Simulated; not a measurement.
# NCe, r2SCAN: a self-consistent calculation at fixed positions

Program: an electronic-structure code (development build), plane waves with its own PAW datasets. The cell is a known structure type with other elements put in, at an estimated volume. It was generated, and needn't be a real material.

## Input

Lengths are in Å, energies in eV and positions fractional. Keys for the starting density, mixing and convergence are left out.

```yaml
crystal:
  lattice:
    - [0.0, 2.660022, 2.660022]
    - [2.660022, 0.0, 2.660022]
    - [2.660022, 2.660022, 0.0]
  atoms:
    - { symbol: "N", position: [0.5, 0.5, 0.5] }
    - { symbol: Ce, position: [0.0, 0.0, 0.0] }
kpoints:
  mp_grid: { grid: [6, 6, 6], shift: [0.0, 0.0, 0.0] }
magnetization:
  spin_polarized: false
scf:
  occupations: { method: fermi_dirac, width: 0.0234 }
  lower_state_search: standard
hamiltonian:
  pseudopotentials: { kind: paw }
  xc: r2scan
basis:
  ecutwfc: 500
```

## Result

- Free energy: -6977.4956 eV per cell, -3488.7478 eV per atom (its zero depends on the PAW datasets)
- Energy extrapolated to zero smearing: -6977.4921 eV per cell
- Valence electrons: 17
- k-points at the start of the run: 16
- Spin: not polarised

Electrons near each atom are the smooth valence density's integral over a sphere (radii in Å: N 1.02, Ce 1.40). The spheres may overlap, only waves up to 11 Å⁻¹ are summed, and the values aren't ionic charges.

| Atom | Electrons |
|---|---|
| N 1 | 4.69 |
| Ce 2 | 9.23 |

Long-wave Fourier components of the smooth valence density, as its integral over the cell times exp(-iG·r), in electrons:

| h k l | d, Å | Re | Im |
|---|---|---|---|
| 0 0 1 | 3.071 | 1.14 | 0.00 |
| 0 1 0 | 3.071 | 1.14 | 0.00 |
| 1 0 0 | 3.071 | 1.14 | 0.00 |
| 1 1 1 | 3.071 | 1.14 | 0.00 |
| 0 1 1 | 2.660 | 6.71 | 0.00 |
| 1 0 1 | 2.660 | 6.71 | 0.00 |
| 1 1 0 | 2.660 | 6.71 | 0.00 |
| 1 2 1 | 1.881 | 2.80 | 0.00 |
| 2 1 1 | 1.881 | 2.80 | 0.00 |
| 0 1 -1 | 1.881 | 2.80 | 0.00 |
| 1 0 -1 | 1.881 | 2.80 | 0.00 |
| 1 1 2 | 1.881 | 2.80 | 0.00 |
| 1 -1 0 | 1.881 | 2.80 | 0.00 |
| 0 1 2 | 1.604 | -1.02 | 0.00 |

This state isn't known to be the ground state.
